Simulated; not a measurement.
# LaNiF13, a composed functional: a self-consistent calculation at fixed positions

Program: an electronic-structure code (development build), plane waves with its own PAW datasets. The cell is a slab in vacuum. It was generated, and needn't be a real material.

## Input

Lengths are in Å, energies in eV and positions fractional. Keys for the starting density, mixing and convergence are left out.

```yaml
crystal:
  lattice:
    - [7.416699, 0.0, 0.0]
    - [1.936167, 5.060679, 0.0]
    - [0.0, 0.0, 21.6296103]
  atoms:
    - { symbol: La, position: [0.179156, 0.107692, 0.55353583] }
    - { symbol: Ni, position: [0.654128, 0.146179, 0.56077012] }
    - { symbol: F, position: [0.841147, 0.551284, 0.44638536] }
    - { symbol: F, position: [0.291374, 0.54294, 0.44458054] }
    - { symbol: F, position: [0.551184, 0.551602, 0.44330524] }
    - { symbol: F, position: [0.093767, 0.426651, 0.48329607] }
    - { symbol: F, position: [0.001679, 0.697629, 0.40720088] }
    - { symbol: F, position: [0.337321, 0.241978, 0.39597786] }
    - { symbol: F, position: [0.763472, 0.828844, 0.50671258] }
    - { symbol: F, position: [0.880135, 0.293352, 0.3929798] }
    - { symbol: F, position: [0.204191, 0.822551, 0.49313436] }
    - { symbol: F, position: [0.796643, 0.343846, 0.51454348] }
    - { symbol: F, position: [0.442215, 0.283404, 0.50754693] }
    - { symbol: F, position: [0.518919, 0.945829, 0.59956381] }
    - { symbol: F, position: [0.888532, 0.986845, 0.6070202] }
kpoints:
  mp_grid: { grid: [3, 4, 1], shift: [0.0, 0.0, 0.0] }
magnetization:
  spin_polarized: false
scf:
  occupations: { method: fermi_dirac }
  lower_state_search: "off"
hamiltonian:
  pseudopotentials: { kind: paw }
  xc: { exchange: rpw86, correlation: lyp }
efield:
  axis: 3
  dipole_correction: true
basis:
  ecutwfc: 420
```

## Result

- Free energy: -22757.3970 eV per cell, -1517.1598 eV per atom (its zero depends on the PAW datasets)
- Energy extrapolated to zero smearing: -22757.1825 eV per cell
- Valence electrons: 120
- k-points at the start of the run: 7
- Spin: not polarised

Electrons near each atom are the smooth valence density's integral over a sphere (radii in Å: La 1.40, Ni 1.38, F 0.96). The spheres may overlap, only waves up to 11 Å⁻¹ are summed, and the values aren't ionic charges.

| Atom | Electrons |
|---|---|
| La 1 | 8.29 |
| Ni 2 | 17.75 |
| F 3 | 6.31 |
| F 4 | 6.32 |
| F 5 | 6.35 |
| F 6 | 6.63 |
| F 7 | 6.34 |
| F 8 | 6.32 |
| F 9 | 6.51 |
| F 10 | 6.34 |
| F 11 | 6.70 |
| F 12 | 6.56 |
| F 13 | 6.62 |
| F 14 | 6.64 |
| F 15 | 6.63 |

Long-wave Fourier components of the smooth valence density, as its integral over the cell times exp(-iG·r), in electrons:

| h k l | d, Å | Re | Im |
|---|---|---|---|
| 0 0 1 | 21.630 | -109 | -0.88 |
| 0 0 2 | 10.815 | 79.8 | 1.07 |
| 0 0 3 | 7.210 | -42.9 | -0.20 |
| 1 0 0 | 6.927 | -0.09 | 12.1 |
| 1 0 1 | 6.597 | -6.93 | -17.3 |
| 1 0 -1 | 6.597 | 8.28 | -3.86 |
| 1 0 2 | 5.833 | 11.1 | 17.9 |
| 1 0 -2 | 5.833 | -15.0 | -4.97 |
| 0 0 4 | 5.407 | 10.2 | -1.51 |
| 0 1 0 | 5.061 | 1.73 | -18.1 |
| 1 1 0 | 5.032 | -2.09 | 17.0 |
| 1 0 3 | 4.995 | -12.4 | -14.1 |
| 1 0 -3 | 4.995 | 17.9 | 11.6 |
| 0 1 1 | 4.928 | 2.62 | 37.3 |

This state isn't known to be the ground state.
